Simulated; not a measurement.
# FeAl, PBE: a self-consistent calculation at fixed positions

Program: an electronic-structure code (development build), plane waves with its own PAW datasets. The cell matches entry 1541193 of the Crystallography Open Database, at 1.049 times its volume per atom.

## Input

Lengths are in Å, energies in eV and positions fractional. Keys for the starting density, mixing and convergence are left out.

```yaml
crystal:
  lattice:
    - [2.95678, 0.0, 0.0]
    - [0.0, 2.95678, 0.0]
    - [0.0, 0.0, 2.95678]
  atoms:
    - { symbol: Fe, position: [0.5, 0.5, 0.5] }
    - { symbol: Al, position: [0.0, 0.0, 0.0] }
kpoints:
  mp_grid: { grid: [6, 6, 6], shift: [0.0, 0.0, 0.0] }
magnetization:
  spin_polarized: false
scf:
  occupations: { method: fermi_dirac }
  lower_state_search: "off"
hamiltonian:
  pseudopotentials: { kind: paw }
  xc: pbe
basis:
  ecutwfc: 420
```

## Result

- Free energy: -5018.5386 eV per cell, -2509.2693 eV per atom (its zero depends on the PAW datasets)
- Energy extrapolated to zero smearing: -5018.4864 eV per cell
- Valence electrons: 19
- k-points at the start of the run: 20
- Spin: not polarised

Electrons near each atom are the smooth valence density's integral over a sphere (radii in Å: Fe 1.40, Al 1.40). The spheres may overlap, only waves up to 11 Å⁻¹ are summed, and the values aren't ionic charges.

| Atom | Electrons |
|---|---|
| Fe 1 | 15.86 |
| Al 2 | 2.49 |

Long-wave Fourier components of the smooth valence density, as its integral over the cell times exp(-iG·r), in electrons:

| h k l | d, Å | Re | Im |
|---|---|---|---|
| 0 0 1 | 2.957 | -10.9 | 0.00 |
| 0 1 0 | 2.957 | -10.9 | 0.00 |
| 1 0 0 | 2.957 | -10.9 | 0.00 |
| 0 1 1 | 2.091 | 8.61 | 0.00 |
| 0 1 -1 | 2.091 | 8.61 | 0.00 |
| 1 0 1 | 2.091 | 8.61 | 0.00 |
| 1 0 -1 | 2.091 | 8.61 | 0.00 |
| 1 1 0 | 2.091 | 8.61 | 0.00 |
| 1 -1 0 | 2.091 | 8.61 | 0.00 |
| 1 1 1 | 1.707 | -7.22 | 0.00 |
| 1 1 -1 | 1.707 | -7.22 | 0.00 |
| 1 -1 1 | 1.707 | -7.22 | 0.00 |
| 1 -1 -1 | 1.707 | -7.22 | 0.00 |
| 0 0 2 | 1.478 | 5.69 | 0.00 |

This state isn't known to be the ground state.
